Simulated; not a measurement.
# In8Yb2Ni2, PBE: a self-consistent calculation at fixed positions

Program: an electronic-structure code (development build), plane waves with its own PAW datasets. The cell is strained, with displaced atoms. It was generated, and needn't be a real material.

## Input

Lengths are in Å, energies in eV and positions fractional. Keys for the starting density, mixing and convergence are left out.

```yaml
crystal:
  lattice:
    - [4.524061, -0.022844, -0.061153]
    - [2.305158, -8.714586, 0.050933]
    - [0.101198, 0.071447, -7.311635]
  atoms:
    - { symbol: In, position: [0.513413, 0.998152, 0.989271] }
    - { symbol: In, position: [0.500559, 0.996596, 0.495836] }
    - { symbol: In, position: [0.92412, 0.140982, 0.761703] }
    - { symbol: In, position: [0.072731, 0.863636, 0.23846] }
    - { symbol: Yb, position: [0.12591, 0.732989, 0.765108] }
    - { symbol: Yb, position: [0.874689, 0.261141, 0.271549] }
    - { symbol: In, position: [0.331318, 0.35824, 0.944962] }
    - { symbol: In, position: [0.676631, 0.626313, 0.458122] }
    - { symbol: In, position: [0.6865, 0.631966, 0.046357] }
    - { symbol: In, position: [0.305585, 0.376894, 0.549298] }
    - { symbol: Ni, position: [0.762229, 0.442848, 0.771611] }
    - { symbol: Ni, position: [0.22943, 0.545505, 0.244764] }
kpoints:
  mp_grid: { grid: [4, 2, 3], shift: [0.0, 0.0, 0.5] }
magnetization:
  spin_polarized: false
scf:
  occupations: { method: fermi_dirac }
  lower_state_search: "off"
hamiltonian:
  pseudopotentials: { kind: paw }
  xc: pbe
basis:
  ecutwfc: 420
```

## Result

- Free energy: -84055.4251 eV per cell, -7004.6188 eV per atom (its zero depends on the PAW datasets)
- Energy extrapolated to zero smearing: -84055.2789 eV per cell
- Valence electrons: 188
- k-points at the start of the run: 14
- Spin: not polarised

Electrons near each atom are the smooth valence density's integral over a sphere (radii in Å: In 1.40, Yb 1.40, Ni 1.38). The spheres may overlap, only waves up to 11 Å⁻¹ are summed, and the values aren't ionic charges.

| Atom | Electrons |
|---|---|
| In 1 | 11.42 |
| In 2 | 11.38 |
| In 3 | 11.46 |
| In 4 | 11.42 |
| Yb 5 | 21.97 |
| Yb 6 | 21.95 |
| In 7 | 11.54 |
| In 8 | 11.46 |
| In 9 | 11.53 |
| In 10 | 11.51 |
| Ni 11 | 17.57 |
| Ni 12 | 17.46 |

Long-wave Fourier components of the smooth valence density, as its integral over the cell times exp(-iG·r), in electrons:

| h k l | d, Å | Re | Im |
|---|---|---|---|
| 0 1 0 | 8.702 | -30.1 | -1.41 |
| 0 0 1 | 7.309 | 3.45 | 1.56 |
| 0 1 -1 | 5.651 | 4.77 | 4.20 |
| 0 1 1 | 5.544 | -5.46 | 2.89 |
| 1 1 0 | 4.388 | 15.5 | 1.16 |
| 1 0 0 | 4.366 | 12.3 | 1.11 |
| 0 2 0 | 4.351 | 0.01 | 0.98 |
| 1 0 1 | 3.801 | -1.93 | -1.52 |
| 1 1 1 | 3.799 | -0.75 | 3.61 |
| 0 2 -1 | 3.771 | 4.27 | 1.70 |
| 1 1 -1 | 3.727 | 2.62 | 2.40 |
| 0 2 1 | 3.707 | -4.47 | -1.72 |
| 1 0 -1 | 3.697 | 2.45 | 1.70 |
| 0 0 2 | 3.654 | -35.4 | 13.1 |

This state isn't known to be the ground state.
